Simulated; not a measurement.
# Tl4Pb2Hf2S8, r2SCAN: a self-consistent calculation at fixed positions

Program: an electronic-structure code (development build), plane waves with its own PAW datasets. The cell is strained, with displaced atoms. It was generated, and needn't be a real material.

## Input

Lengths are in Å, energies in eV and positions fractional. Keys for the starting density, mixing and convergence are left out.

```yaml
crystal:
  lattice:
    - [0.032818, 8.334947, 0.023268]
    - [7.679525, -4.136613, 0.003685]
    - [2.190323, -0.009086, -6.522747]
  atoms:
    - { symbol: Tl, position: [0.648509, 0.500548, 0.761217] }
    - { symbol: Tl, position: [0.123881, 0.498472, 0.765088] }
    - { symbol: Tl, position: [0.371152, 0.489796, 0.222247] }
    - { symbol: Tl, position: [0.881569, 0.516885, 0.256441] }
    - { symbol: Pb, position: [0.628591, 0.023912, 0.732423] }
    - { symbol: Pb, position: [0.384102, 0.01066, 0.263316] }
    - { symbol: Hf, position: [0.110614, 0.986099, 0.763109] }
    - { symbol: Hf, position: [0.866992, 0.012018, 0.257406] }
    - { symbol: S, position: [0.188221, 0.176506, 0.989566] }
    - { symbol: S, position: [0.008305, 0.793431, 0.522612] }
    - { symbol: S, position: [0.799739, 0.801124, 0.996109] }
    - { symbol: S, position: [0.988702, 0.180692, 0.510308] }
    - { symbol: S, position: [0.464496, 0.233233, 0.529049] }
    - { symbol: S, position: [0.218579, 0.773671, 0.942159] }
    - { symbol: S, position: [0.571536, 0.796617, 0.472829] }
    - { symbol: S, position: [0.781305, 0.213473, 0.033449] }
kpoints:
  mp_grid: { grid: [3, 3, 3], shift: [0.5, 0.0, 0.0] }
magnetization:
  spin_polarized: false
scf:
  occupations: { method: fermi_dirac }
  lower_state_search: "off"
hamiltonian:
  pseudopotentials: { kind: paw }
  xc: r2scan
basis:
  ecutwfc: 500
```

## Result

- Free energy: -108404.7412 eV per cell, -6775.2963 eV per atom (its zero depends on the PAW datasets)
- Energy extrapolated to zero smearing: -108404.7411 eV per cell
- Valence electrons: 180
- k-points at the start of the run: 14
- Spin: not polarised

Electrons near each atom are the smooth valence density's integral over a sphere (radii in Å: Tl 1.40, Pb 1.40, Hf 1.40, S 1.32). The spheres may overlap, only waves up to 11 Å⁻¹ are summed, and the values aren't ionic charges.

| Atom | Electrons |
|---|---|
| Tl 1 | 11.18 |
| Tl 2 | 11.21 |
| Tl 3 | 11.15 |
| Tl 4 | 11.18 |
| Pb 5 | 11.85 |
| Pb 6 | 11.81 |
| Hf 7 | 23.90 |
| Hf 8 | 23.90 |
| S 9 | 5.41 |
| S 10 | 5.36 |
| S 11 | 5.36 |
| S 12 | 5.42 |
| S 13 | 5.28 |
| S 14 | 5.37 |
| S 15 | 5.36 |
| S 16 | 5.42 |

Long-wave Fourier components of the smooth valence density, as its integral over the cell times exp(-iG·r), in electrons:

| h k l | d, Å | Re | Im |
|---|---|---|---|
| 0 1 0 | 7.300 | 38.0 | -1.42 |
| 1 0 0 | 7.267 | 24.9 | 5.09 |
| 1 -1 0 | 7.210 | 18.1 | -1.30 |
| 0 0 1 | 6.527 | 1.61 | 2.39 |
| 0 1 1 | 5.877 | -7.82 | 0.40 |
| 1 -1 -1 | 5.280 | -21.0 | 0.30 |
| 1 0 1 | 5.273 | 22.7 | -0.15 |
| 1 0 -1 | 4.525 | -12.1 | -8.56 |
| 1 -1 1 | 4.492 | 21.7 | -0.82 |
| 0 1 -1 | 4.244 | -0.49 | 0.39 |
| 1 1 0 | 4.220 | 17.3 | 5.88 |
| 1 -2 0 | 4.186 | 9.46 | 2.86 |
| 2 -1 0 | 4.167 | -1.40 | 0.02 |
| 1 1 1 | 4.086 | 18.4 | 3.29 |

This state isn't known to be the ground state.
